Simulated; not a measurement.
# Se3, a composed functional: a self-consistent calculation at fixed positions

Program: an electronic-structure code (development build), plane waves with its own PAW datasets. The cell is a known structure type with other elements put in, then strained and with its atoms displaced. It was generated, and needn't be a real material.

## Input

Lengths are in Å, energies in eV and positions fractional. Keys for the starting density, mixing and convergence are left out.

```yaml
crystal:
  lattice:
    - [2.059686, 3.518312, 0.018812]
    - [-2.133487, 3.560927, 0.037721]
    - [-0.025152, 0.043414, 5.566966]
  atoms:
    - { symbol: Se, position: [0.233165, 0.746076, 0.137271] }
    - { symbol: Se, position: [0.003824, 0.274866, 0.811768] }
    - { symbol: Se, position: [0.75611, 0.013082, 0.527389] }
kpoints:
  mp_grid: { grid: [5, 5, 3], shift: [0.0, 0.5, 0.0] }
magnetization:
  spin_polarized: false
scf:
  occupations: { method: fermi_dirac }
  lower_state_search: "off"
hamiltonian:
  pseudopotentials: { kind: paw }
  xc: { exchange: r2scan, correlation: pbesol }
basis:
  ecutwfc: 500
```

## Result

- Free energy: -16451.1972 eV per cell, -5483.7324 eV per atom (its zero depends on the PAW datasets)
- Energy extrapolated to zero smearing: -16451.1945 eV per cell
- Valence electrons: 48
- k-points at the start of the run: 38
- Spin: not polarised

Electrons near each atom are the smooth valence density's integral over a sphere (radii in Å: Se 1.40). The spheres may overlap, only waves up to 11 Å⁻¹ are summed, and the values aren't ionic charges.

| Atom | Electrons |
|---|---|
| Se 1 | 14.71 |
| Se 2 | 14.79 |
| Se 3 | 14.79 |

Long-wave Fourier components of the smooth valence density, as its integral over the cell times exp(-iG·r), in electrons:

| h k l | d, Å | Re | Im |
|---|---|---|---|
| 0 0 1 | 5.566 | 0.62 | 4.65 |
| 0 1 0 | 3.640 | 9.78 | -0.77 |
| 1 0 0 | 3.575 | 13.6 | -0.21 |
| 1 1 0 | 3.539 | 11.0 | 1.66 |
| 0 1 1 | 3.068 | 6.89 | 4.47 |
| 0 1 -1 | 3.025 | -29.8 | 3.46 |
| 1 0 1 | 3.009 | -5.32 | -8.46 |
| 1 1 1 | 3.008 | 14.0 | -23.4 |
| 1 0 -1 | 3.007 | 14.2 | -26.9 |
| 1 1 -1 | 2.965 | -4.04 | -3.93 |
| 0 0 2 | 2.783 | 0.77 | -6.50 |
| 0 1 2 | 2.228 | 23.4 | 0.42 |
| 1 1 2 | 2.204 | 10.7 | 4.28 |
| 1 0 2 | 2.197 | -11.3 | 14.4 |

This state isn't known to be the ground state.
